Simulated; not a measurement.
# N6B2Tm2, r2SCAN: a self-consistent calculation at fixed positions

Program: an electronic-structure code (development build), plane waves with its own PAW datasets. The cell is a slab in vacuum. It was generated, and needn't be a real material.

## Input

Lengths are in Å, energies in eV and positions fractional. Keys for the starting density, mixing and convergence are left out.

```yaml
crystal:
  lattice:
    - [3.845717, 0.0, 0.0]
    - [-0.138457, -5.5109, 0.0]
    - [0.0, 0.0, 21.19302107]
  atoms:
    - { symbol: "N", position: [0.510153, 0.626473, 0.4668166] }
    - { symbol: "N", position: [0.518018, 0.127618, 0.59892457] }
    - { symbol: "N", position: [0.003019, 0.372639, 0.40453896] }
    - { symbol: "N", position: [0.017649, 0.874398, 0.53460538] }
    - { symbol: "N", position: [0.526995, 0.128207, 0.46802281] }
    - { symbol: "N", position: [0.513997, 0.619639, 0.59558929] }
    - { symbol: B, position: [0.508155, 0.37172, 0.40144284] }
    - { symbol: B, position: [0.517424, 0.868929, 0.53271634] }
    - { symbol: Tm, position: [0.004001, 0.875848, 0.40107543] }
    - { symbol: Tm, position: [0.027577, 0.365929, 0.53127877] }
kpoints:
  mp_grid: { grid: [5, 3, 1], shift: [0.0, 0.0, 0.0] }
magnetization:
  spin_polarized: false
scf:
  occupations: { method: fermi_dirac }
  lower_state_search: standard
hamiltonian:
  pseudopotentials: { kind: paw }
  xc: r2scan
efield:
  axis: 3
  dipole_correction: true
  amplitude: 0.167
basis:
  ecutwfc: 500
```

## Result

- Free energy: -28451.4337 eV per cell, -2845.1434 eV per atom (its zero depends on the PAW datasets)
- Energy extrapolated to zero smearing: -28451.0981 eV per cell
- Valence electrons: 82
- k-points at the start of the run: 8
- Spin: not polarised

Electrons near each atom are the smooth valence density's integral over a sphere (radii in Å: N 1.02, B 1.15, Tm 1.40). The spheres may overlap, only waves up to 11 Å⁻¹ are summed, and the values aren't ionic charges.

| Atom | Electrons |
|---|---|
| N 1 | 4.57 |
| N 2 | 4.25 |
| N 3 | 4.55 |
| N 4 | 4.46 |
| N 5 | 4.57 |
| N 6 | 4.28 |
| B 7 | 2.30 |
| B 8 | 2.47 |
| Tm 9 | 20.69 |
| Tm 10 | 20.62 |

Long-wave Fourier components of the smooth valence density, as its integral over the cell times exp(-iG·r), in electrons:

| h k l | d, Å | Re | Im |
|---|---|---|---|
| 0 0 1 | 21.193 | -72.8 | -7.88 |
| 0 0 2 | 10.597 | 49.3 | 11.2 |
| 0 0 3 | 7.064 | -20.6 | -7.79 |
| 0 1 0 | 5.511 | 0.53 | -1.25 |
| 0 1 1 | 5.333 | 8.25 | -4.31 |
| 0 1 -1 | 5.333 | -6.17 | 9.61 |
| 0 0 4 | 5.298 | -3.07 | -1.32 |
| 0 1 2 | 4.889 | -17.2 | 5.50 |
| 0 1 -2 | 4.889 | 7.14 | -18.0 |
| 0 1 3 | 4.345 | 23.3 | -2.58 |
| 0 1 -3 | 4.345 | -3.88 | 23.6 |
| 0 0 5 | 4.239 | 15.1 | 12.6 |
| 1 0 0 | 3.845 | 24.2 | -2.05 |
| 0 1 4 | 3.819 | -24.2 | -2.50 |

This state isn't known to be the ground state.
